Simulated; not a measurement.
# CoFe, PBEsol: a self-consistent calculation at fixed positions

Program: an electronic-structure code (development build), plane waves with its own PAW datasets. The cell is a known structure type with other elements put in, at an estimated volume, with no exact symmetry. It was generated, and needn't be a real material.

## Input

Lengths are in Å, energies in eV and positions fractional. Keys for the starting density, mixing and convergence are left out.

```yaml
crystal:
  lattice:
    - [2.54696378, -0.13028533, 0.11431826]
    - [-0.03001046, 2.5530296, -0.06140425]
    - [-0.08462458, 0.2513961, 3.66383493]
  atoms:
    - { symbol: Co, position: [0.025466014, 0.967519272, 0.994326477], spin: 1.98, spin_axis: [0.0, 0.0, 1.0] }
    - { symbol: Fe, position: [0.498877172, 0.513373369, 0.515151688], spin: 2.64, spin_axis: [1.0, 0.0, 0.0] }
kpoints:
  mp_grid: { grid: [7, 7, 5], shift: [0.0, 0.5, 0.5] }
magnetization:
  noncollinear: true
  spin_orbit: false
scf:
  occupations: { method: fermi_dirac }
hamiltonian:
  pseudopotentials: { kind: paw }
  xc: pbesol
basis:
  ecutwfc: 420
```

## Result

The moments were held by a constraint that the input above leaves out: spin_locking {"lock_directions": true}.

- Free energy: -9541.3463 eV per cell, -4770.6731 eV per atom (its zero depends on the PAW datasets)
- Energy extrapolated to zero smearing: -9541.2823 eV per cell
- Valence electrons: 33
- k-points at the start of the run: 123
- Spin: spinor wavefunctions
- Total spin moment of the cell: about (2.4, 0.0, 0.0) μB

Electrons near each atom are the smooth valence density's integral over a sphere (radii in Å: Co 1.39, Fe 1.40). The spheres may overlap, only waves up to 11 Å⁻¹ are summed, and the values aren't ionic charges. The spin moments are the program's own, under a smooth weight round each atom that overlaps its neighbours', so an atom can show some of a neighbour's spin and they needn't add up to the total.

| Atom | Electrons | Spin moment (x, y, z), μB |
|---|---|---|
| Co 1 | 16.88 | 0.03, 0.00, 0.00 |
| Fe 2 | 15.83 | 2.30, 0.00, 0.00 |

Long-wave Fourier components of the smooth valence density, as its integral over the cell times exp(-iG·r), in electrons:

| h k l | d, Å | Re | Im |
|---|---|---|---|
| 0 0 1 | 3.669 | 1.21 | 1.70 |
| 1 0 0 | 2.547 | 1.06 | -1.90 |
| 0 1 0 | 2.546 | 1.00 | 3.19 |
| 0 1 1 | 2.138 | 18.5 | 0.80 |
| 1 0 1 | 2.113 | 18.6 | -2.01 |
| 1 0 -1 | 2.072 | 18.2 | -1.02 |
| 0 1 -1 | 2.048 | 18.1 | 1.72 |
| 1 -1 0 | 1.862 | 16.0 | -2.47 |
| 0 0 2 | 1.835 | 16.3 | -0.82 |
| 1 1 0 | 1.745 | 15.5 | -0.18 |
| 1 -1 -1 | 1.673 | 0.65 | -4.39 |
| 1 -1 1 | 1.648 | 0.74 | -2.51 |
| 1 1 1 | 1.605 | 1.23 | 1.72 |
| 1 1 -1 | 1.549 | 1.16 | -0.04 |
